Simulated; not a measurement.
# Bi2Er2, PBE +U: a self-consistent calculation at fixed positions

Program: an electronic-structure code (development build), plane waves with its own PAW datasets. The cell matches entry 1539423 of the Crystallography Open Database, at 1.022 times its volume per atom.

## Input

Lengths are in Å, energies in eV and positions fractional. Keys for the starting density, mixing and convergence are left out.

```yaml
crystal:
  lattice:
    - [3.1151477, 3.1151477, 6.23029539]
    - [6.23029539, 3.1151477, 3.1151477]
    - [3.1151477, 6.23029539, 3.1151477]
  atoms:
    - { symbol: Bi, position: [0.0, 0.0, 0.0] }
    - { symbol: Bi, position: [0.5, 0.5, 0.5] }
    - { symbol: Er, position: [0.25, 0.25, 0.25], spin: 3.0 }
    - { symbol: Er, position: [0.75, 0.75, 0.75], spin: -3.0 }
kpoints:
  mp_grid: { grid: [5, 5, 5], shift: [0.5, 0.5, 0.5] }
magnetization:
  spin_polarized: true
scf:
  occupations: { method: cold, width: 0.2356 }
hamiltonian:
  pseudopotentials: { kind: paw }
  xc: pbe
  hubbard:
    projectors: all-electron-ortho-atomic
    sites: [{ species: Er, l: f, u_eff: 6.05 }]
basis:
  ecutwfc: 420
```

## Result

- Free energy: -48969.2633 eV per cell, -12242.3158 eV per atom (its zero depends on the PAW datasets)
- Energy extrapolated to zero smearing: -48969.2662 eV per cell
- Valence electrons: 74
- k-points at the start of the run: 19
- Spin: collinear
- Total spin moment of the cell: about 0.0 μB

Electrons near each atom are the smooth valence density's integral over a sphere (radii in Å: Bi 1.40, Er 1.40). The spheres may overlap, only waves up to 11 Å⁻¹ are summed, and the values aren't ionic charges. The spin moments are the program's own, from other spheres that don't overlap.

| Atom | Electrons | Spin moment, μB |
|---|---|---|
| Bi 1 | 13.11 | 0.00 |
| Bi 2 | 13.11 | 0.00 |
| Er 3 | 19.76 | 3.00 |
| Er 4 | 19.76 | -3.00 |

Long-wave Fourier components of the smooth valence density, as its integral over the cell times exp(-iG·r), in electrons:

| h k l | d, Å | Re | Im |
|---|---|---|---|
| 2 2 2 | 3.597 | -12.9 | 0.00 |
| 1 0 1 | 3.597 | -12.9 | 0.00 |
| 1 1 0 | 3.597 | -12.9 | 0.00 |
| 0 1 1 | 3.597 | -12.9 | 0.00 |
| 1 1 2 | 3.115 | 45.8 | 0.00 |
| 1 2 1 | 3.115 | 45.8 | 0.00 |
| 2 1 1 | 3.115 | 45.8 | 0.00 |
| 3 3 2 | 2.203 | 32.6 | 0.00 |
| 2 3 3 | 2.203 | 32.6 | 0.00 |
| 3 2 3 | 2.203 | 32.6 | 0.00 |
| 0 1 -1 | 2.203 | 32.6 | 0.00 |
| 1 0 -1 | 2.203 | 32.6 | 0.00 |
| 1 -1 0 | 2.203 | 32.6 | 0.00 |
| 4 3 3 | 1.879 | -11.3 | 0.00 |

This state isn't known to be the ground state. An open f shell has many self-consistent states, and a run often ends in a higher one.
